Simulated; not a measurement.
# Fe4O8, a composed functional: a self-consistent calculation at fixed positions

Program: an electronic-structure code (development build), plane waves with its own PAW datasets. The cell is a known structure type with other elements put in, then strained and with its atoms displaced. It was generated, and needn't be a real material.

## Input

Lengths are in Å, energies in eV and positions fractional. Keys for the starting density, mixing and convergence are left out.

```yaml
crystal:
  lattice:
    - [0.00874, 3.575708, 0.015789]
    - [5.75669, -1.773716, -0.020242]
    - [1.883147, -0.021551, -5.910237]
  atoms:
    - { symbol: Fe, position: [0.200771, 0.388325, 0.200572], spin: 4.0 }
    - { symbol: Fe, position: [0.800506, 0.60441, 0.805039], spin: 4.0 }
    - { symbol: Fe, position: [0.109934, 0.206276, 0.768216], spin: 4.0 }
    - { symbol: Fe, position: [0.894706, 0.792443, 0.232947], spin: 4.0 }
    - { symbol: O, position: [0.260645, 0.525352, 0.863773] }
    - { symbol: O, position: [0.746578, 0.480568, 0.147162] }
    - { symbol: O, position: [0.364434, 0.714246, 0.204589] }
    - { symbol: O, position: [0.638302, 0.277944, 0.791579] }
    - { symbol: O, position: [0.060922, 0.114018, 0.132504] }
    - { symbol: O, position: [0.945114, 0.88759, 0.866487] }
    - { symbol: O, position: [0.143358, 0.277543, 0.485969] }
    - { symbol: O, position: [0.870522, 0.728545, 0.511215] }
kpoints:
  mp_grid: { grid: [5, 4, 3], shift: [0.0, 0.0, 0.0] }
magnetization:
  spin_polarized: true
scf:
  occupations: { method: fermi_dirac }
hamiltonian:
  pseudopotentials: { kind: paw }
  xc: { exchange: rpw86, correlation: lyp }
basis:
  ecutwfc: 420
```

## Result

- Free energy: -22610.3670 eV per cell, -1884.1973 eV per atom (its zero depends on the PAW datasets)
- Energy extrapolated to zero smearing: -22610.2155 eV per cell
- Valence electrons: 112
- k-points at the start of the run: 31
- Spin: collinear
- Total spin moment of the cell: about 3.2 μB

Electrons near each atom are the smooth valence density's integral over a sphere (radii in Å: Fe 1.40, O 0.95). The spheres may overlap, only waves up to 11 Å⁻¹ are summed, and the values aren't ionic charges. The spin moments are the program's own, from other spheres that don't overlap.

| Atom | Electrons | Spin moment, μB |
|---|---|---|
| Fe 1 | 17.82 | -0.68 |
| Fe 2 | 17.54 | -0.70 |
| Fe 3 | 17.49 | 1.87 |
| Fe 4 | 17.52 | 1.84 |
| O 5 | 5.77 | -0.02 |
| O 6 | 5.77 | -0.01 |
| O 7 | 5.74 | 0.05 |
| O 8 | 5.74 | 0.06 |
| O 9 | 5.75 | 0.05 |
| O 10 | 5.73 | 0.07 |
| O 11 | 5.78 | 0.08 |
| O 12 | 5.76 | 0.13 |

Long-wave Fourier components of the smooth valence density, as its integral over the cell times exp(-iG·r), in electrons:

| h k l | d, Å | Re | Im |
|---|---|---|---|
| 0 0 1 | 5.906 | 18.7 | -0.44 |
| 0 1 0 | 5.485 | -20.7 | -0.32 |
| 0 1 1 | 4.821 | 6.58 | 0.64 |
| 0 1 -1 | 3.518 | -16.9 | -0.17 |
| 1 0 0 | 3.407 | 34.4 | -0.68 |
| 1 -1 0 | 3.392 | 36.1 | -0.66 |
| 1 -1 -1 | 3.082 | -7.26 | 0.67 |
| 1 0 1 | 3.068 | -6.82 | -0.15 |
| 0 1 2 | 3.013 | 4.37 | 0.16 |
| 0 0 2 | 2.953 | -40.9 | 0.89 |
| 1 0 -1 | 2.846 | 10.6 | 0.34 |
| 0 2 1 | 2.841 | 35.3 | -0.39 |
| 1 -1 1 | 2.819 | 11.6 | -0.56 |
| 0 2 0 | 2.743 | -20.2 | -0.33 |

This state isn't known to be the ground state.
